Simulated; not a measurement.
# S4Li2Nb2, PBE: a self-consistent calculation at fixed positions

Program: an electronic-structure code (development build), plane waves with its own PAW datasets. The cell is strained, with displaced atoms. It was generated, and needn't be a real material.

## Input

Lengths are in Å, energies in eV and positions fractional. Keys for the starting density, mixing and convergence are left out.

```yaml
crystal:
  lattice:
    - [1.543743, 2.890528, -0.005576]
    - [-1.712531, 2.987978, -0.088185]
    - [0.31992, -0.209641, 13.254756]
  atoms:
    - { symbol: S, position: [0.317365, 0.311833, 0.119063] }
    - { symbol: S, position: [0.590873, 0.705267, 0.627552] }
    - { symbol: S, position: [0.369212, 0.300288, 0.377016] }
    - { symbol: S, position: [0.651371, 0.634607, 0.875579] }
    - { symbol: Li, position: [0.02892, 0.963594, 0.996642] }
    - { symbol: Li, position: [0.007868, 0.067405, 0.507548] }
    - { symbol: Nb, position: [0.98515, 0.005007, 0.250515], spin: 1, spin_axis: [0.78882, -0.48613, 0.37609] }
    - { symbol: Nb, position: [0.01216, 0.054445, 0.730992], spin: 1, spin_axis: [0.81796, 0.0414, 0.57378] }
kpoints:
  mp_grid: { grid: [6, 6, 2], shift: [0.5, 0.5, 0.0] }
magnetization:
  noncollinear: true
  spin_orbit: false
scf:
  occupations: { method: fermi_dirac }
hamiltonian:
  pseudopotentials: { kind: paw }
  xc: pbe
basis:
  ecutwfc: 420
```

## Result

- Free energy: -13130.1521 eV per cell, -1641.2690 eV per atom (its zero depends on the PAW datasets)
- Energy extrapolated to zero smearing: -13130.1405 eV per cell
- Valence electrons: 56
- k-points at the start of the run: 36
- Spin: spinor wavefunctions, with every site's spin moment under 0.01 μB

Electrons near each atom are the smooth valence density's integral over a sphere (radii in Å: S 1.32, Li 1.40, Nb 1.40). The spheres may overlap, only waves up to 11 Å⁻¹ are summed, and the values aren't ionic charges.

| Atom | Electrons |
|---|---|
| S 1 | 5.44 |
| S 2 | 5.91 |
| S 3 | 5.50 |
| S 4 | 5.38 |
| Li 5 | 2.97 |
| Li 6 | 3.00 |
| Nb 7 | 11.33 |
| Nb 8 | 11.70 |

Long-wave Fourier components of the smooth valence density, as the integral over the cell of the density times exp(-iG·r), in electrons:

| h k l | d, Å | Re | Im |
|---|---|---|---|
| 0 0 1 | 13.238 | -1.33 | 0.36 |
| 0 0 2 | 6.619 | -16.4 | -2.65 |
| 0 0 3 | 4.413 | 3.78 | 0.53 |
| 0 0 4 | 3.309 | 5.62 | 3.13 |
| 1 1 0 | 2.934 | 11.8 | -3.93 |
| 0 1 0 | 2.915 | 12.0 | -3.12 |
| 1 1 -1 | 2.883 | -9.97 | 0.30 |
| 0 1 -1 | 2.882 | 2.71 | 1.85 |
| 1 1 1 | 2.847 | 8.13 | 1.65 |
| 0 1 1 | 2.812 | -5.34 | 0.34 |
| 1 0 0 | 2.776 | 9.98 | -0.98 |
| 1 0 1 | 2.732 | -3.44 | -0.52 |
| 0 1 -2 | 2.726 | -8.26 | 3.70 |
| 1 1 -2 | 2.712 | -7.09 | 2.33 |

This state isn't known to be the ground state.
